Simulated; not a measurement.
# Al2Ir2, a composed functional: a self-consistent calculation at fixed positions

Program: an electronic-structure code (development build), plane waves with its own PAW datasets. The cell is a known structure type with other elements put in, at an estimated volume. It was generated, and needn't be a real material.

## Input

Lengths are in Å, energies in eV and positions fractional. Keys for the starting density, mixing and convergence are left out.

```yaml
crystal:
  lattice:
    - [3.378603, 0.0, 0.0]
    - [-1.689302, 2.925957, 0.0]
    - [0.0, 0.0, 5.410111]
  atoms:
    - { symbol: Al, position: [0.66667, 0.33333, 0.0] }
    - { symbol: Al, position: [0.33334, 0.66667, 0.5] }
    - { symbol: Ir, position: [0.66667, 0.33333, 0.382] }
    - { symbol: Ir, position: [0.33334, 0.66667, 0.882] }
kpoints:
  mp_grid: { grid: [6, 6, 4], shift: [0.0, 0.0, 0.0] }
magnetization:
  spin_polarized: false
scf:
  occupations: { method: fermi_dirac }
  lower_state_search: "off"
hamiltonian:
  pseudopotentials: { kind: paw }
  xc: { exchange: { b88: 0.48, pbe: 0.52 }, correlation: lyp }
basis:
  ecutwfc: 420
```

## Result

- Free energy: -24950.1748 eV per cell, -6237.5437 eV per atom (its zero depends on the PAW datasets)
- Energy extrapolated to zero smearing: -24950.1607 eV per cell
- Valence electrons: 40
- k-points at the start of the run: 21
- Spin: not polarised

Electrons near each atom are the smooth valence density's integral over a sphere (radii in Å: Al 1.40, Ir 1.40). The spheres may overlap, only waves up to 11 Å⁻¹ are summed, and the values aren't ionic charges.

| Atom | Electrons |
|---|---|
| Al 1 | 5.16 |
| Al 2 | 5.16 |
| Ir 3 | 16.97 |
| Ir 4 | 16.97 |

Long-wave Fourier components of the smooth valence density, as its integral over the cell times exp(-iG·r), in electrons:

| h k l | d, Å | Re | Im |
|---|---|---|---|
| 1 0 0 | 2.926 | -10.4 | 0.00 |
| 1 -1 0 | 2.926 | -10.4 | 0.00 |
| 0 1 0 | 2.926 | -10.4 | 0.00 |
| 0 0 2 | 2.705 | 2.38 | 18.1 |
| 1 0 1 | 2.574 | 10.0 | -10.4 |
| 1 0 -1 | 2.574 | -10.0 | -10.4 |
| 1 -1 1 | 2.574 | -10.0 | 10.4 |
| 1 -1 -1 | 2.574 | 10.0 | 10.4 |
| 0 1 1 | 2.574 | -10.0 | 10.4 |
| 0 1 -1 | 2.574 | 10.0 | 10.4 |
| 1 0 2 | 1.986 | -0.41 | -5.69 |
| 1 0 -2 | 1.986 | -0.41 | 5.69 |
| 1 -1 2 | 1.986 | -0.41 | -5.69 |
| 1 -1 -2 | 1.986 | -0.41 | 5.69 |

This state isn't known to be the ground state.
